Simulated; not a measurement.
# WOCl4, BLYP: a self-consistent calculation at fixed positions

Program: an electronic-structure code (development build), plane waves with its own PAW datasets. The cell is strained, with displaced atoms. It was generated, and needn't be a real material.

## Input

Lengths are in Å, energies in eV and positions fractional. Keys for the starting density, mixing and convergence are left out.

```yaml
crystal:
  lattice:
    - [0.009028, -0.018954, 3.943994]
    - [4.208501, -4.221704, 2.001695]
    - [4.165462, 4.187693, -1.982531]
  atoms:
    - { symbol: W, position: [0.02745, 0.991394, 0.032172] }
    - { symbol: O, position: [0.538895, 0.995955, 0.001682] }
    - { symbol: Cl, position: [0.318388, 0.785599, 0.321865] }
    - { symbol: Cl, position: [0.143239, 0.672228, 0.806027] }
    - { symbol: Cl, position: [0.810778, 0.183997, 0.674207] }
    - { symbol: Cl, position: [0.982899, 0.330265, 0.175826] }
kpoints:
  mp_grid: { grid: [5, 3, 3], shift: [0.5, 0.5, 0.5] }
magnetization:
  spin_polarized: false
scf:
  occupations: { method: fermi_dirac }
  lower_state_search: "off"
hamiltonian:
  pseudopotentials: { kind: paw }
  xc: blyp
basis:
  ecutwfc: 420
```

## Result

- Free energy: -15320.8751 eV per cell, -2553.4792 eV per atom (its zero depends on the PAW datasets)
- Energy extrapolated to zero smearing: -15320.8747 eV per cell
- Valence electrons: 48
- k-points at the start of the run: 23
- Spin: not polarised

Electrons near each atom are the smooth valence density's integral over a sphere (radii in Å: W 1.40, O 0.95, Cl 1.28). The spheres may overlap, only waves up to 11 Å⁻¹ are summed, and the values aren't ionic charges.

| Atom | Electrons |
|---|---|
| W 1 | 12.91 |
| O 2 | 5.71 |
| Cl 3 | 6.36 |
| Cl 4 | 6.23 |
| Cl 5 | 6.21 |
| Cl 6 | 6.29 |

Long-wave Fourier components of the smooth valence density, as the integral over the cell of the density times exp(-iG·r), in electrons:

| h k l | d, Å | Re | Im |
|---|---|---|---|
| 0 1 0 | 5.951 | 15.0 | 1.06 |
| 0 0 1 | 5.903 | 16.1 | -1.91 |
| 0 1 -1 | 4.195 | 10.6 | 1.52 |
| 0 1 1 | 4.187 | 11.6 | -0.99 |
| 1 1 -1 | 3.582 | 9.76 | -1.48 |
| 1 1 0 | 3.574 | 11.4 | -2.35 |
| 1 0 -1 | 3.562 | 10.0 | -1.45 |
| 1 0 0 | 3.556 | 10.3 | -3.00 |
| 0 2 0 | 2.975 | 2.10 | -0.01 |
| 0 0 2 | 2.951 | 2.01 | -3.57 |
| 1 2 -1 | 2.737 | -7.66 | 5.11 |
| 1 2 0 | 2.732 | 0.98 | 1.78 |
| 1 1 -2 | 2.722 | 1.03 | 2.26 |
| 1 0 -2 | 2.712 | -6.98 | 7.09 |

This state isn't known to be the ground state.
